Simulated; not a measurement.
# KF6RhRb2, PBE +U: a self-consistent calculation at fixed positions

Program: an electronic-structure code (development build), plane waves with its own PAW datasets. The cell matches entry 1539954 of the Crystallography Open Database, at 1.021 times its volume per atom.

## Input

Lengths are in Å, energies in eV and positions fractional. Keys for the starting density, mixing and convergence are left out.

```yaml
crystal:
  lattice:
    - [0.0, 4.469377, 4.469377]
    - [4.469377, 0.0, 4.469377]
    - [4.469377, 4.469377, 0.0]
  atoms:
    - { symbol: K, position: [0.5, 0.5, 0.5] }
    - { symbol: F, position: [0.776, 0.224, 0.224] }
    - { symbol: F, position: [0.224, 0.776, 0.224] }
    - { symbol: F, position: [0.224, 0.776, 0.776] }
    - { symbol: F, position: [0.776, 0.224, 0.776] }
    - { symbol: F, position: [0.224, 0.224, 0.776] }
    - { symbol: F, position: [0.776, 0.776, 0.224] }
    - { symbol: Rh, position: [0.0, 0.0, 0.0] }
    - { symbol: Rb, position: [0.25, 0.25, 0.25] }
    - { symbol: Rb, position: [0.75, 0.75, 0.75] }
kpoints:
  mp_grid: { grid: [4, 4, 4], shift: [0.0, 0.0, 0.0] }
magnetization:
  spin_polarized: true
scf:
  occupations: { method: cold, width: 0.0383 }
hamiltonian:
  pseudopotentials: { kind: paw }
  xc: pbe
  hubbard:
    projectors: all-electron-ortho-atomic
    sites: [{ species: Rh, l: d, u_eff: 3.74 }]
    double_counting: amf
basis:
  ecutwfc: 420
```

## Result

- Free energy: -19334.6469 eV per cell, -1933.4647 eV per atom (its zero depends on the PAW datasets)
- Energy extrapolated to zero smearing: -19334.6469 eV per cell
- Valence electrons: 86
- k-points at the start of the run: 8
- Spin: collinear, with every site's spin moment under 0.01 μB

Electrons near each atom are the smooth valence density's integral over a sphere (radii in Å: K 1.40, F 0.96, Rh 1.40, Rb 1.40). The spheres may overlap, only waves up to 11 Å⁻¹ are summed, and the values aren't ionic charges.

| Atom | Electrons |
|---|---|
| K 1 | 7.96 |
| F 2 | 6.71 |
| F 3 | 6.71 |
| F 4 | 6.71 |
| F 5 | 6.71 |
| F 6 | 6.71 |
| F 7 | 6.71 |
| Rh 8 | 16.45 |
| Rb 9 | 7.44 |
| Rb 10 | 7.44 |

Eigenvalues of the Hubbard occupation matrices (spin up; spin down):

- Rh 8 4d: 0.30 0.30 0.99 0.99 0.99; 0.30 0.30 0.99 0.99 0.99

Long-wave Fourier components of the smooth valence density, as its integral over the cell times exp(-iG·r), in electrons:

| h k l | d, Å | Re | Im |
|---|---|---|---|
| 0 0 1 | 5.161 | 13.3 | 0.00 |
| 0 1 0 | 5.161 | 13.3 | 0.00 |
| 1 0 0 | 5.161 | 13.3 | 0.00 |
| 1 1 1 | 5.161 | 13.3 | 0.00 |
| 0 1 1 | 4.469 | 21.2 | 0.00 |
| 1 0 1 | 4.469 | 21.2 | 0.00 |
| 1 1 0 | 4.469 | 21.2 | 0.00 |
| 0 1 -1 | 3.160 | 14.9 | 0.00 |
| 1 0 -1 | 3.160 | 14.9 | 0.00 |
| 1 1 2 | 3.160 | 14.9 | 0.00 |
| 1 2 1 | 3.160 | 14.9 | 0.00 |
| 1 -1 0 | 3.160 | 14.9 | 0.00 |
| 2 1 1 | 3.160 | 14.9 | 0.00 |
| 0 1 2 | 2.695 | 3.46 | 0.00 |

This state isn't known to be the ground state.
